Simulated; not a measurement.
# TbGe6Mn6, PBE: a self-consistent calculation at fixed positions

Program: an electronic-structure code (development build), plane waves with its own PAW datasets. The cell is a known structure type with other elements put in, then strained and with its atoms displaced. It was generated, and needn't be a real material.

## Input

Lengths are in Å, energies in eV and positions fractional. Keys for the starting density, mixing and convergence are left out.

```yaml
crystal:
  lattice:
    - [2.562351, 4.335178, -0.043734]
    - [-2.574592, 4.342246, -0.06446]
    - [0.033818, -0.101922, 8.267117]
  atoms:
    - { symbol: Tb, position: [0.99814, 0.981483, 0.987937] }
    - { symbol: Ge, position: [0.336497, 0.305955, 0.508508] }
    - { symbol: Ge, position: [0.658889, 0.668032, 0.490174] }
    - { symbol: Ge, position: [0.343524, 0.335372, 0.010289] }
    - { symbol: Ge, position: [0.68229, 0.690144, 0.990433] }
    - { symbol: Ge, position: [0.006042, 0.987552, 0.66443] }
    - { symbol: Ge, position: [0.982161, 0.000817, 0.322267] }
    - { symbol: Mn, position: [0.496149, 0.508009, 0.737946] }
    - { symbol: Mn, position: [0.487251, 0.016882, 0.737742] }
    - { symbol: Mn, position: [0.999092, 0.493192, 0.74477] }
    - { symbol: Mn, position: [0.014087, 0.484959, 0.244466] }
    - { symbol: Mn, position: [0.516839, 0.011284, 0.248925] }
    - { symbol: Mn, position: [0.488108, 0.514933, 0.246088] }
kpoints:
  mp_grid: { grid: [4, 4, 2], shift: [0.0, 0.0, 0.5] }
magnetization:
  spin_polarized: false
scf:
  occupations: { method: fermi_dirac }
  lower_state_search: "off"
hamiltonian:
  pseudopotentials: { kind: paw }
  xc: pbe
basis:
  ecutwfc: 420
```

## Result

- Free energy: -59102.9775 eV per cell, -4546.3829 eV per atom (its zero depends on the PAW datasets)
- Energy extrapolated to zero smearing: -59102.3073 eV per cell
- Valence electrons: 193
- k-points at the start of the run: 16
- Spin: not polarised

Electrons near each atom are the smooth valence density's integral over a sphere (radii in Å: Tb 1.40, Ge 1.40, Mn 1.40). The spheres may overlap, only waves up to 11 Å⁻¹ are summed, and the values aren't ionic charges.

| Atom | Electrons |
|---|---|
| Tb 1 | 17.16 |
| Ge 2 | 13.29 |
| Ge 3 | 13.17 |
| Ge 4 | 13.34 |
| Ge 5 | 13.29 |
| Ge 6 | 13.14 |
| Ge 7 | 13.13 |
| Mn 8 | 14.94 |
| Mn 9 | 15.05 |
| Mn 10 | 14.97 |
| Mn 11 | 14.95 |
| Mn 12 | 15.02 |
| Mn 13 | 14.94 |

Long-wave Fourier components of the smooth valence density, as the integral over the cell of the density times exp(-iG·r), in electrons:

| h k l | d, Å | Re | Im |
|---|---|---|---|
| 0 0 1 | 8.265 | 3.30 | 0.56 |
| 0 1 0 | 4.425 | -7.04 | 0.47 |
| 1 0 0 | 4.415 | -10.5 | -0.20 |
| 1 1 0 | 4.338 | -12.7 | 5.78 |
| 0 0 2 | 4.133 | -26.5 | -4.95 |
| 0 1 -1 | 3.933 | 3.28 | 2.10 |
| 1 0 -1 | 3.903 | 4.04 | 0.02 |
| 1 0 1 | 3.885 | 7.68 | 1.84 |
| 1 1 -1 | 3.881 | 0.03 | 3.95 |
| 0 1 1 | 3.870 | 1.86 | 3.49 |
| 1 1 1 | 3.802 | 5.93 | 4.46 |
| 0 1 -2 | 3.050 | 9.23 | 0.18 |
| 1 1 -2 | 3.030 | -2.79 | -1.39 |
| 1 0 -2 | 3.026 | 7.69 | -1.52 |

This state isn't known to be the ground state. Spin polarisation was switched off, and a magnetic state may lie much lower.
